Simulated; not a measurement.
# P2Ni2Se6, LDA: a self-consistent calculation at fixed positions

Program: an electronic-structure code (development build), plane waves with its own PAW datasets. The cell is a known structure type with other elements put in, at an estimated volume. It was generated, and needn't be a real material.

## Input

Lengths are in Å, energies in eV and positions fractional. Keys for the starting density, mixing and convergence are left out.

```yaml
crystal:
  lattice:
    - [6.251324, 0.0, 0.0]
    - [-3.125662, 5.413807, 0.0]
    - [-3.125662, 1.804602, 6.585593]
  atoms:
    - { symbol: P, position: [0.5569, 0.4431, 0.6707] }
    - { symbol: Ni, position: [0.8313, 0.1687, 0.4939] }
    - { symbol: Ni, position: [0.1658, 0.8342, 0.4974] }
    - { symbol: Se, position: [0.5697, 0.0582, 0.7438] }
    - { symbol: Se, position: [0.9418, 0.7677, 0.7438] }
    - { symbol: Se, position: [0.2323, 0.4303, 0.7438] }
    - { symbol: P, position: [0.4437, 0.5563, 0.3311] }
    - { symbol: Se, position: [0.4115, 0.917, 0.24] }
    - { symbol: Se, position: [0.083, 0.2545, 0.24] }
    - { symbol: Se, position: [0.7455, 0.5885, 0.24] }
kpoints:
  mp_grid: { grid: [4, 4, 3], shift: [0.5, 0.5, 0.5] }
magnetization:
  spin_polarized: false
scf:
  occupations: { method: fermi_dirac }
  lower_state_search: "off"
hamiltonian:
  pseudopotentials: { kind: paw }
  xc: lda
basis:
  ecutwfc: 420
```

## Result

- Free energy: -45298.3309 eV per cell, -4529.8331 eV per atom (its zero depends on the PAW datasets)
- Energy extrapolated to zero smearing: -45298.1976 eV per cell
- Valence electrons: 142
- k-points at the start of the run: 24
- Spin: not polarised

Electrons near each atom are the smooth valence density's integral over a sphere (radii in Å: P 1.39, Ni 1.38, Se 1.40). The spheres may overlap, only waves up to 11 Å⁻¹ are summed, and the values aren't ionic charges.

| Atom | Electrons |
|---|---|
| P 1 | 4.87 |
| Ni 2 | 17.25 |
| Ni 3 | 17.36 |
| Se 4 | 14.93 |
| Se 5 | 14.93 |
| Se 6 | 14.93 |
| P 7 | 5.27 |
| Se 8 | 15.02 |
| Se 9 | 15.02 |
| Se 10 | 15.02 |

Long-wave Fourier components of the smooth valence density, as its integral over the cell times exp(-iG·r), in electrons:

| h k l | d, Å | Re | Im |
|---|---|---|---|
| 0 0 1 | 6.586 | -36.4 | -0.89 |
| 0 1 0 | 5.221 | 11.4 | 3.14 |
| 1 0 0 | 5.221 | 11.4 | -3.14 |
| 1 -1 -1 | 5.221 | 11.4 | 3.14 |
| 1 0 -1 | 4.748 | -13.8 | -1.63 |
| 0 1 1 | 4.748 | -13.8 | 1.63 |
| 1 -1 0 | 4.748 | -13.8 | 1.63 |
| 1 0 1 | 3.649 | -11.5 | 1.38 |
| 0 1 -1 | 3.649 | -11.5 | -1.38 |
| 1 -1 -2 | 3.649 | -11.5 | -1.38 |
| 0 0 2 | 3.293 | -42.0 | -5.41 |
| 1 0 -2 | 3.192 | 14.0 | 2.13 |
| 1 -1 1 | 3.192 | 14.0 | -2.13 |
| 0 1 2 | 3.192 | 14.0 | -2.13 |

This state isn't known to be the ground state.
